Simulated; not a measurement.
# Ca16O15C, PBE: a self-consistent calculation at fixed positions

Program: an electronic-structure code (development build), plane waves with its own PAW datasets. The cell is a crystal's, with a point defect. It was generated, and needn't be a real material.

## Input

Lengths are in Å, energies in eV and positions fractional. Keys for the starting density, mixing and convergence are left out.

```yaml
crystal:
  lattice:
    - [-4.82300024, 4.82300024, 4.82300024]
    - [4.82300024, -4.82300024, 4.82300024]
    - [4.82300024, 4.82300024, -4.82300024]
  atoms:
    - { symbol: Ca, position: [0.0, 0.0, 0.0] }
    - { symbol: Ca, position: [0.0, 0.25, 0.75] }
    - { symbol: Ca, position: [0.0, 0.5, 0.5] }
    - { symbol: Ca, position: [0.0, 0.75, 0.25] }
    - { symbol: Ca, position: [0.25, 0.0, 0.75] }
    - { symbol: Ca, position: [0.25, 0.25, 0.5] }
    - { symbol: Ca, position: [0.25, 0.5, 0.25] }
    - { symbol: Ca, position: [0.25, 0.75, 0.0] }
    - { symbol: Ca, position: [0.5, 0.0, 0.5] }
    - { symbol: Ca, position: [0.5, 0.25, 0.25] }
    - { symbol: Ca, position: [0.5, 0.5, 0.0] }
    - { symbol: Ca, position: [0.5, 0.75, 0.75] }
    - { symbol: Ca, position: [0.75, 0.0, 0.25] }
    - { symbol: Ca, position: [0.75, 0.25, 0.0] }
    - { symbol: Ca, position: [0.75, 0.5, 0.75] }
    - { symbol: Ca, position: [0.75, 0.75, 0.5] }
    - { symbol: O, position: [0.5, 0.5, 0.5] }
    - { symbol: O, position: [0.5, 0.75, 0.25] }
    - { symbol: O, position: [0.5, 0.0, 0.0] }
    - { symbol: O, position: [0.5, 0.25, 0.75] }
    - { symbol: O, position: [0.75, 0.5, 0.25] }
    - { symbol: O, position: [0.75, 0.75, 0.0] }
    - { symbol: O, position: [0.75, 0.0, 0.75] }
    - { symbol: O, position: [0.75, 0.25, 0.5] }
    - { symbol: O, position: [0.0, 0.5, 0.0] }
    - { symbol: O, position: [0.0, 0.75, 0.75] }
    - { symbol: O, position: [0.0, 0.0, 0.5] }
    - { symbol: O, position: [0.0, 0.25, 0.25] }
    - { symbol: O, position: [0.25, 0.5, 0.75] }
    - { symbol: O, position: [0.25, 0.75, 0.5] }
    - { symbol: O, position: [0.25, 0.0, 0.25] }
    - { symbol: C, position: [0.25, 0.25, 0.0], spin: 2.0 }
kpoints:
  mp_grid: { grid: [3, 3, 3], shift: [0.0, 0.0, 0.0] }
magnetization:
  spin_polarized: true
scf:
  occupations: { method: fermi_dirac }
hamiltonian:
  pseudopotentials: { kind: paw }
  xc: pbe
basis:
  ecutwfc: 420
```

## Result

- Free energy: -37880.1862 eV per cell, -1183.7558 eV per atom (its zero depends on the PAW datasets)
- Energy extrapolated to zero smearing: -37880.1264 eV per cell
- Valence electrons: 254
- k-points at the start of the run: 14 (the crystal's symmetry wasn't imposed)
- Spin: collinear

Electrons near each atom are the smooth valence density's integral over a sphere (radii in Å: Ca 1.40, O 0.95, C 1.06). The spheres may overlap, only waves up to 11 Å⁻¹ are summed, and the values aren't ionic charges. The spin moments are the program's own, from other spheres that don't overlap.

| Atom | Electrons | Spin moment, μB |
|---|---|---|
| Ca 1 | 8.69 | 0.02 |
| Ca 2 | 8.69 | 0.02 |
| Ca 3 | 8.65 | 0.00 |
| Ca 4 | 8.65 | 0.00 |
| Ca 5 | 8.69 | 0.02 |
| Ca 6 | 8.65 | 0.00 |
| Ca 7 | 8.69 | 0.02 |
| Ca 8 | 8.65 | 0.00 |
| Ca 9 | 8.65 | 0.00 |
| Ca 10 | 8.69 | 0.02 |
| Ca 11 | 8.69 | 0.02 |
| Ca 12 | 8.65 | 0.00 |
| Ca 13 | 8.65 | 0.00 |
| Ca 14 | 8.65 | 0.00 |
| Ca 15 | 8.65 | 0.00 |
| Ca 16 | 8.65 | 0.00 |
| O 17 | 5.66 | 0.01 |
| O 18 | 5.66 | 0.01 |
| O 19 | 5.66 | 0.01 |
| O 20 | 5.66 | 0.01 |
| O 21 | 5.66 | 0.01 |
| O 22 | 5.66 | 0.02 |
| O 23 | 5.66 | 0.01 |
| O 24 | 5.66 | 0.02 |
| O 25 | 5.66 | 0.01 |
| O 26 | 5.66 | 0.01 |
| O 27 | 5.66 | 0.01 |
| O 28 | 5.66 | 0.01 |
| O 29 | 5.66 | 0.01 |
| O 30 | 5.66 | 0.02 |
| O 31 | 5.66 | 0.01 |
| C 32 | 3.58 | 1.15 |

Long-wave Fourier components of the smooth valence density, as its integral over the cell times exp(-iG·r), in electrons:

| h k l | d, Å | Re | Im |
|---|---|---|---|
| 1 0 -1 | 6.821 | 0.00 | 2.08 |
| 1 -1 0 | 6.821 | -2.05 | 0.00 |
| 0 1 -1 | 6.821 | 0.00 | 2.08 |
| 0 0 1 | 6.821 | -2.08 | 0.00 |
| 0 1 0 | 6.821 | 0.00 | 2.05 |
| 1 0 0 | 6.821 | 0.00 | 2.05 |
| 1 -1 -1 | 4.823 | -2.13 | 0.00 |
| 1 1 -1 | 4.823 | 2.13 | 0.00 |
| 1 -1 1 | 4.823 | -2.13 | 0.00 |
| 1 1 -2 | 3.938 | 2.27 | 0.00 |
| 2 0 -1 | 3.938 | 2.16 | 0.00 |
| 2 -1 0 | 3.938 | 0.00 | 2.13 |
| 2 -1 -1 | 3.938 | 0.00 | 2.16 |
| 1 0 -2 | 3.938 | 0.00 | 2.27 |

This state isn't known to be the ground state.
